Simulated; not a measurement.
# K2LiAlF6, LDA: a self-consistent calculation at fixed positions

Program: an electronic-structure code (development build), plane waves with its own PAW datasets. The cell is disordered. It was generated, and needn't be a real material.

## Input

Lengths are in Å, energies in eV and positions fractional. Keys for the starting density, mixing and convergence are left out.

```yaml
crystal:
  lattice:
    - [5.157022, 0.2435, -0.906629]
    - [-0.519233, 5.067625, -0.405182]
    - [0.349306, -0.08653, 4.982299]
  atoms:
    - { symbol: K, position: [0.294222, 0.498079, 0.187351] }
    - { symbol: K, position: [0.437373, 0.952501, 0.750675] }
    - { symbol: Li, position: [0.022403, 0.994807, 0.299928] }
    - { symbol: Al, position: [0.946315, 0.20621, 0.749203] }
    - { symbol: F, position: [0.894688, 0.833157, 0.887946] }
    - { symbol: F, position: [0.653734, 0.850069, 0.320671] }
    - { symbol: F, position: [0.801172, 0.586027, 0.041663] }
    - { symbol: F, position: [0.421384, 0.036212, 0.257567] }
    - { symbol: F, position: [0.970666, 0.58815, 0.689862] }
    - { symbol: F, position: [0.671604, 0.526749, 0.734045] }
kpoints:
  mp_grid: { grid: [4, 4, 4], shift: [0.5, 0.0, 0.5] }
magnetization:
  spin_polarized: false
scf:
  occupations: { method: fermi_dirac }
  lower_state_search: "off"
hamiltonian:
  pseudopotentials: { kind: paw }
  xc: lda
basis:
  ecutwfc: 420
```

## Result

- Free energy: -8457.8901 eV per cell, -845.7890 eV per atom (its zero depends on the PAW datasets)
- Energy extrapolated to zero smearing: -8457.7993 eV per cell
- Valence electrons: 66
- k-points at the start of the run: 32
- Spin: not polarised

Electrons near each atom are the smooth valence density's integral over a sphere (radii in Å: K 1.40, Li 1.40, Al 1.40, F 0.96). The spheres may overlap, only waves up to 11 Å⁻¹ are summed, and the values aren't ionic charges.

| Atom | Electrons |
|---|---|
| K 1 | 7.90 |
| K 2 | 7.96 |
| Li 3 | 2.89 |
| Al 4 | 2.05 |
| F 5 | 6.80 |
| F 6 | 6.68 |
| F 7 | 6.73 |
| F 8 | 6.71 |
| F 9 | 6.81 |
| F 10 | 6.77 |

Long-wave Fourier components of the smooth valence density, as its integral over the cell times exp(-iG·r), in electrons:

| h k l | d, Å | Re | Im |
|---|---|---|---|
| 1 0 0 | 5.206 | -3.64 | 9.87 |
| 0 1 0 | 5.076 | -1.60 | 17.6 |
| 0 0 1 | 4.939 | 6.84 | 2.39 |
| 1 0 -1 | 3.796 | 12.9 | -5.36 |
| 0 1 -1 | 3.748 | -0.51 | 10.3 |
| 1 -1 0 | 3.732 | 1.44 | -9.35 |
| 1 1 0 | 3.544 | -20.8 | -1.88 |
| 1 0 1 | 3.402 | -4.65 | 11.2 |
| 0 1 1 | 3.362 | -8.71 | -3.41 |
| 1 1 -1 | 3.109 | -5.89 | 1.21 |
| 1 -1 1 | 2.979 | 17.9 | -7.99 |
| 1 -1 -1 | 2.976 | -7.15 | -1.86 |
| 1 1 1 | 2.694 | 4.49 | 3.61 |
| 2 0 0 | 2.603 | 1.45 | 9.80 |

This state isn't known to be the ground state.
